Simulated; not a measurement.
# Cs2Ni2Br6, revPBE: a self-consistent calculation at fixed positions

Program: an electronic-structure code (development build), plane waves with its own PAW datasets. The cell is disordered. It was generated, and needn't be a real material. It carries a charge of -2 e.

## Input

Lengths are in Å, energies in eV and positions fractional. Keys for the starting density, mixing and convergence are left out.

```yaml
crystal:
  lattice:
    - [6.721366, -0.007861, 2.026495]
    - [0.830691, 6.50883, 0.840986]
    - [0.14102, 0.320158, 7.68477]
  atoms:
    - { symbol: Cs, position: [0.014303, 0.277388, 0.580647] }
    - { symbol: Cs, position: [0.409213, 0.742854, 0.308925] }
    - { symbol: Ni, position: [0.556412, 0.200279, 0.446726] }
    - { symbol: Ni, position: [0.370581, 0.892717, 0.748124] }
    - { symbol: Br, position: [0.867022, 0.347395, 0.151907] }
    - { symbol: Br, position: [0.494654, 0.241752, 0.819639] }
    - { symbol: Br, position: [0.770127, 0.760925, 0.744773] }
    - { symbol: Br, position: [0.049109, 0.678119, 0.946647] }
    - { symbol: Br, position: [0.88315, 0.894625, 0.36551] }
    - { symbol: Br, position: [0.782314, 0.027576, 0.015456] }
kpoints:
  mp_grid: { grid: [3, 3, 3], shift: [0.5, 0.0, 0.0] }
magnetization:
  spin_polarized: false
scf:
  occupations: { method: fermi_dirac }
  lower_state_search: "off"
hamiltonian:
  pseudopotentials: { kind: paw }
  xc: revpbe
total_charge: -2
basis:
  ecutwfc: 420
```

## Result

- Free energy: -39757.2296 eV per cell, -3975.7230 eV per atom (its zero depends on the PAW datasets)
- Energy extrapolated to zero smearing: -39757.0285 eV per cell
- Valence electrons: 98
- k-points at the start of the run: 14
- Spin: not polarised

Electrons near each atom are the smooth valence density's integral over a sphere (radii in Å: Cs 1.40, Ni 1.38, Br 1.40). The spheres may overlap, only waves up to 11 Å⁻¹ are summed, and the values aren't ionic charges.

| Atom | Electrons |
|---|---|
| Cs 1 | 6.74 |
| Cs 2 | 6.75 |
| Ni 3 | 17.11 |
| Ni 4 | 17.08 |
| Br 5 | 6.15 |
| Br 6 | 6.07 |
| Br 7 | 6.14 |
| Br 8 | 6.14 |
| Br 9 | 6.15 |
| Br 10 | 6.18 |

Long-wave Fourier components of the smooth valence density, as the integral over the cell of the density times exp(-iG·r), in electrons:

| h k l | d, Å | Re | Im |
|---|---|---|---|
| 0 0 1 | 7.262 | -11.5 | 11.8 |
| 1 0 0 | 6.643 | -16.4 | 7.35 |
| 0 1 0 | 6.479 | 22.1 | -2.36 |
| 1 0 1 | 5.800 | 27.4 | -7.20 |
| 0 1 1 | 5.181 | -15.5 | 23.4 |
| 1 1 0 | 4.918 | -1.16 | 5.86 |
| 1 1 1 | 4.830 | 13.3 | -15.7 |
| 0 1 -1 | 4.549 | 5.00 | 4.26 |
| 1 -1 0 | 4.401 | -26.5 | -7.75 |
| 1 0 -1 | 4.322 | 1.28 | 6.24 |
| 1 -1 1 | 3.946 | 7.87 | -0.86 |
| 1 0 2 | 3.658 | 8.09 | -0.77 |
| 0 0 2 | 3.631 | -5.28 | 12.7 |
| 1 -1 -1 | 3.605 | -2.52 | 12.6 |

This state isn't known to be the ground state. Spin polarisation was switched off, and a magnetic state may lie much lower.
